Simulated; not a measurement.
# O6Ho2H6, r2SCAN: a self-consistent calculation at fixed positions

Program: an electronic-structure code (development build), plane waves with its own PAW datasets. The cell is strained, with displaced atoms. It was generated, and needn't be a real material.

## Input

Lengths are in Å, energies in eV and positions fractional. Keys for the starting density, mixing and convergence are left out.

```yaml
crystal:
  lattice:
    - [6.134128, -0.015181, -0.021245]
    - [-3.080211, 5.301049, -0.006032]
    - [-0.012047, -0.010905, 3.493625]
  atoms:
    - { symbol: O, position: [0.406139, 0.31433, 0.24985] }
    - { symbol: O, position: [0.080071, 0.38748, 0.740579] }
    - { symbol: O, position: [0.689525, 0.081036, 0.24247] }
    - { symbol: O, position: [0.605188, 0.693352, 0.736082] }
    - { symbol: O, position: [0.911273, 0.60353, 0.237562] }
    - { symbol: O, position: [0.31096, 0.913714, 0.775954] }
    - { symbol: Ho, position: [0.337297, 0.67222, 0.25788] }
    - { symbol: Ho, position: [0.65598, 0.334792, 0.741949] }
    - { symbol: H, position: [0.28026, 0.137184, 0.233186] }
    - { symbol: H, position: [0.136026, 0.268533, 0.749684] }
    - { symbol: H, position: [0.863291, 0.154319, 0.248485] }
    - { symbol: H, position: [0.730033, 0.869848, 0.75655] }
    - { symbol: H, position: [0.866798, 0.725914, 0.251585] }
    - { symbol: H, position: [0.131041, 0.852896, 0.726841] }
kpoints:
  mp_grid: { grid: [4, 4, 5], shift: [0.0, 0.0, 0.0] }
magnetization:
  spin_polarized: false
scf:
  occupations: { method: fermi_dirac, width: 0.0186 }
  lower_state_search: standard
hamiltonian:
  pseudopotentials: { kind: paw }
  xc: r2scan
basis:
  ecutwfc: 500
```

## Result

- Free energy: -26173.8690 eV per cell, -1869.5621 eV per atom (its zero depends on the PAW datasets)
- Energy extrapolated to zero smearing: -26173.8314 eV per cell
- Valence electrons: 84
- k-points at the start of the run: 42
- Spin: not polarised

Electrons near each atom are the smooth valence density's integral over a sphere (radii in Å: O 0.95, Ho 1.40, H 0.66). The spheres may overlap, only waves up to 11 Å⁻¹ are summed, and the values aren't ionic charges.

| Atom | Electrons |
|---|---|
| O 1 | 5.94 |
| O 2 | 5.91 |
| O 3 | 5.95 |
| O 4 | 5.93 |
| O 5 | 5.96 |
| O 6 | 5.90 |
| Ho 7 | 18.90 |
| Ho 8 | 18.93 |
| H 9 | 1.07 |
| H 10 | 1.11 |
| H 11 | 1.19 |
| H 12 | 1.08 |
| H 13 | 1.20 |
| H 14 | 1.02 |

Long-wave Fourier components of the smooth valence density, as its integral over the cell times exp(-iG·r), in electrons:

| h k l | d, Å | Re | Im |
|---|---|---|---|
| 1 -1 0 | 5.319 | -18.4 | -0.68 |
| 1 0 0 | 5.296 | -20.9 | 0.24 |
| 0 1 0 | 5.293 | -18.8 | 0.34 |
| 0 0 1 | 3.494 | -0.73 | -0.10 |
| 2 -1 0 | 3.067 | 16.1 | 2.22 |
| 1 -2 0 | 3.065 | 16.1 | 2.20 |
| 1 1 0 | 3.052 | 16.4 | -0.30 |
| 1 0 -1 | 2.929 | 14.9 | -0.28 |
| 0 1 -1 | 2.924 | -13.8 | 0.43 |
| 1 -1 -1 | 2.924 | -15.5 | -2.10 |
| 1 -1 1 | 2.916 | 14.6 | 0.06 |
| 0 1 1 | 2.907 | 16.8 | -0.02 |
| 1 0 1 | 2.904 | -13.4 | -0.49 |
| 2 -2 0 | 2.659 | -15.7 | -1.37 |

This state isn't known to be the ground state.
